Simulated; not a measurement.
# Cl2O2Bi2, PBE: a self-consistent calculation at fixed positions

Program: an electronic-structure code (development build), plane waves with its own PAW datasets. The cell is a known structure type with other elements put in, at an estimated volume. It was generated, and needn't be a real material.

## Input

Lengths are in Å, energies in eV and positions fractional. Keys for the starting density, mixing and convergence are left out.

```yaml
crystal:
  lattice:
    - [4.100912, 0.0, 0.0]
    - [0.0, 4.100912, 0.0]
    - [0.0, 0.0, 6.951046]
  atoms:
    - { symbol: Cl, position: [0.0, 0.5, 0.635] }
    - { symbol: Cl, position: [0.5, 0.0, 0.365] }
    - { symbol: O, position: [0.0, 0.0, 0.0] }
    - { symbol: O, position: [0.5, 0.5, 0.0] }
    - { symbol: Bi, position: [0.0, 0.5, 0.18] }
    - { symbol: Bi, position: [0.5, 0.0, 0.82] }
kpoints:
  mp_grid: { grid: [5, 5, 3], shift: [0.5, 0.5, 0.5] }
magnetization:
  spin_polarized: false
scf:
  occupations: { method: fermi_dirac }
  lower_state_search: "off"
hamiltonian:
  pseudopotentials: { kind: paw }
  xc: pbe
basis:
  ecutwfc: 420
```

## Result

- Free energy: -28089.2294 eV per cell, -4681.5382 eV per atom (its zero depends on the PAW datasets)
- Energy extrapolated to zero smearing: -28089.2294 eV per cell
- Valence electrons: 56
- k-points at the start of the run: 12
- Spin: not polarised

Electrons near each atom are the smooth valence density's integral over a sphere (radii in Å: Cl 1.28, O 0.95, Bi 1.40). The spheres may overlap, only waves up to 11 Å⁻¹ are summed, and the values aren't ionic charges.

| Atom | Electrons |
|---|---|
| Cl 1 | 6.19 |
| Cl 2 | 6.19 |
| O 3 | 5.59 |
| O 4 | 5.59 |
| Bi 5 | 12.48 |
| Bi 6 | 12.48 |

Long-wave Fourier components of the smooth valence density, as its integral over the cell times exp(-iG·r), in electrons:

| h k l | d, Å | Re | Im |
|---|---|---|---|
| 0 0 1 | 6.951 | 14.2 | 0.00 |
| 0 1 1 | 3.532 | 0.00 | 9.93 |
| 0 1 -1 | 3.532 | 0.00 | -9.93 |
| 1 0 1 | 3.532 | 0.00 | -9.93 |
| 1 0 -1 | 3.532 | 0.00 | 9.93 |
| 0 0 2 | 3.475 | -2.75 | 0.00 |
| 1 1 0 | 2.900 | -13.0 | 0.00 |
| 1 -1 0 | 2.900 | -13.0 | 0.00 |
| 1 1 1 | 2.676 | 6.33 | 0.00 |
| 1 1 -1 | 2.676 | 6.33 | 0.00 |
| 1 -1 1 | 2.676 | 6.33 | 0.00 |
| 1 -1 -1 | 2.676 | 6.33 | 0.00 |
| 0 1 2 | 2.651 | 0.00 | 16.2 |
| 0 1 -2 | 2.651 | 0.00 | -16.2 |

This state isn't known to be the ground state.
